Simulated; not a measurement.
# O2CaCr, a composed functional: a self-consistent calculation at fixed positions

Program: an electronic-structure code (development build), plane waves with its own PAW datasets. The cell is a known structure type with other elements put in, at an estimated volume. It was generated, and needn't be a real material.

## Input

Lengths are in Å, energies in eV and positions fractional. Keys for the starting density, mixing and convergence are left out.

```yaml
crystal:
  lattice:
    - [3.24543576, 0.0, 0.0]
    - [-1.62271788, 2.81062983, 0.0]
    - [0.0, -1.87374918, 5.38150559]
  atoms:
    - { symbol: O, position: [0.2416, 0.4832, 0.7248] }
    - { symbol: O, position: [0.7584, 0.5168, 0.2752] }
    - { symbol: Ca, position: [0.0, 0.0, 0.0] }
    - { symbol: Cr, position: [0.5, 0.0, 0.5] }
kpoints:
  mp_grid: { grid: [6, 7, 4], shift: [0.5, 0.5, 0.5] }
magnetization:
  spin_polarized: false
scf:
  occupations: { method: fermi_dirac }
  lower_state_search: "off"
hamiltonian:
  pseudopotentials: { kind: paw }
  xc: { exchange: { pbe: 0.3, b88: 0.7 }, correlation: vwn5 }
basis:
  ecutwfc: 420
```

## Result

- Free energy: -6404.2659 eV per cell, -1601.0665 eV per atom (its zero depends on the PAW datasets)
- Energy extrapolated to zero smearing: -6404.1713 eV per cell
- Valence electrons: 36
- k-points at the start of the run: 84
- Spin: not polarised

Electrons near each atom are the smooth valence density's integral over a sphere (radii in Å: O 0.95, Ca 1.40, Cr 1.40). The spheres may overlap, only waves up to 11 Å⁻¹ are summed, and the values aren't ionic charges.

| Atom | Electrons |
|---|---|
| O 1 | 5.68 |
| O 2 | 5.68 |
| Ca 3 | 8.69 |
| Cr 4 | 13.16 |

Long-wave Fourier components of the smooth valence density, as its integral over the cell times exp(-iG·r), in electrons:

| h k l | d, Å | Re | Im |
|---|---|---|---|
| 0 0 1 | 5.381 | -5.84 | 0.00 |
| 0 1 -1 | 2.769 | -3.17 | 0.00 |
| 1 0 0 | 2.769 | -3.17 | 0.00 |
| 1 -1 0 | 2.769 | -3.17 | 0.00 |
| 0 0 2 | 2.691 | 5.78 | 0.00 |
| 0 1 0 | 2.654 | 5.48 | 0.00 |
| 1 0 -1 | 2.654 | 5.48 | 0.00 |
| 1 -1 1 | 2.654 | 5.48 | 0.00 |
| 0 1 -2 | 2.307 | 19.2 | 0.00 |
| 1 0 1 | 2.307 | 19.2 | 0.00 |
| 1 -1 -1 | 2.307 | 19.2 | 0.00 |
| 0 1 1 | 2.120 | -1.54 | 0.00 |
| 1 0 -2 | 2.120 | -1.54 | 0.00 |
| 1 -1 2 | 2.120 | -1.54 | 0.00 |

This state isn't known to be the ground state.
